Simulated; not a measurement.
# Y4O8Cu4, PBE: a self-consistent calculation at fixed positions

Program: an electronic-structure code (development build), plane waves with its own PAW datasets. The cell is strained, with displaced atoms. It was generated, and needn't be a real material.

## Input

Lengths are in Å, energies in eV and positions fractional. Keys for the starting density, mixing and convergence are left out.

```yaml
crystal:
  lattice:
    - [5.541434, 3.115125, -0.112819]
    - [-1.868685, 3.152433, -0.07685]
    - [-0.057954, -0.319407, 11.594558]
  atoms:
    - { symbol: "Y", position: [0.990717, 0.000313, 0.998676] }
    - { symbol: "Y", position: [0.496566, 0.497161, 0.001719] }
    - { symbol: "Y", position: [0.000982, 0.988996, 0.500674] }
    - { symbol: "Y", position: [0.511185, 0.49705, 0.503714] }
    - { symbol: O, position: [0.174084, 0.505769, 0.091111] }
    - { symbol: O, position: [0.671353, 0.998193, 0.085767] }
    - { symbol: O, position: [0.338471, 0.011578, 0.59466] }
    - { symbol: O, position: [0.835694, 0.500949, 0.592897] }
    - { symbol: O, position: [0.162484, 0.492045, 0.408435] }
    - { symbol: O, position: [0.664872, 0.993249, 0.41221] }
    - { symbol: O, position: [0.328812, 0.004022, 0.909784] }
    - { symbol: O, position: [0.83927, 0.491073, 0.910509] }
    - { symbol: Cu, position: [0.167105, 0.505076, 0.249776] }
    - { symbol: Cu, position: [0.665032, 0.998728, 0.249665] }
    - { symbol: Cu, position: [0.330149, 0.994506, 0.751696] }
    - { symbol: Cu, position: [0.832309, 0.490887, 0.746695] }
kpoints:
  mp_grid: { grid: [3, 5, 2], shift: [0.5, 0.5, 0.5] }
magnetization:
  spin_polarized: false
scf:
  occupations: { method: fermi_dirac }
  lower_state_search: "off"
hamiltonian:
  pseudopotentials: { kind: paw }
  xc: pbe
basis:
  ecutwfc: 420
```

## Result

- Free energy: -46452.5317 eV per cell, -2903.2832 eV per atom (its zero depends on the PAW datasets)
- Energy extrapolated to zero smearing: -46452.5317 eV per cell
- Valence electrons: 168
- k-points at the start of the run: 15
- Spin: not polarised

Electrons near each atom are the smooth valence density's integral over a sphere (radii in Å: Y 1.40, O 0.95, Cu 1.40). The spheres may overlap, only waves up to 11 Å⁻¹ are summed, and the values aren't ionic charges.

| Atom | Electrons |
|---|---|
| Y 1 | 8.88 |
| Y 2 | 8.86 |
| Y 3 | 8.83 |
| Y 4 | 8.84 |
| O 5 | 5.69 |
| O 6 | 5.70 |
| O 7 | 5.68 |
| O 8 | 5.73 |
| O 9 | 5.68 |
| O 10 | 5.69 |
| O 11 | 5.70 |
| O 12 | 5.69 |
| Cu 13 | 18.92 |
| Cu 14 | 18.71 |
| Cu 15 | 18.98 |
| Cu 16 | 18.95 |

Long-wave Fourier components of the smooth valence density, as the integral over the cell of the density times exp(-iG·r), in electrons:

| h k l | d, Å | Re | Im |
|---|---|---|---|
| 0 0 1 | 11.581 | 0.11 | 0.61 |
| 1 0 0 | 6.352 | 0.25 | 0.46 |
| 0 0 2 | 5.790 | -16.7 | -1.12 |
| 1 0 -1 | 5.657 | 0.02 | -1.30 |
| 1 0 1 | 5.485 | -0.23 | -0.62 |
| 1 0 -2 | 4.359 | -1.07 | 0.97 |
| 1 0 2 | 4.204 | 0.90 | 2.03 |
| 0 0 3 | 3.860 | 1.34 | 0.40 |
| 0 1 0 | 3.661 | 0.02 | -0.08 |
| 0 1 -1 | 3.535 | -0.91 | -0.55 |
| 0 1 1 | 3.449 | 2.04 | 0.05 |
| 1 0 -3 | 3.354 | 0.46 | 1.22 |
| 1 0 3 | 3.247 | 0.65 | 1.08 |
| 1 -1 0 | 3.206 | -27.3 | 0.00 |

This state isn't known to be the ground state.
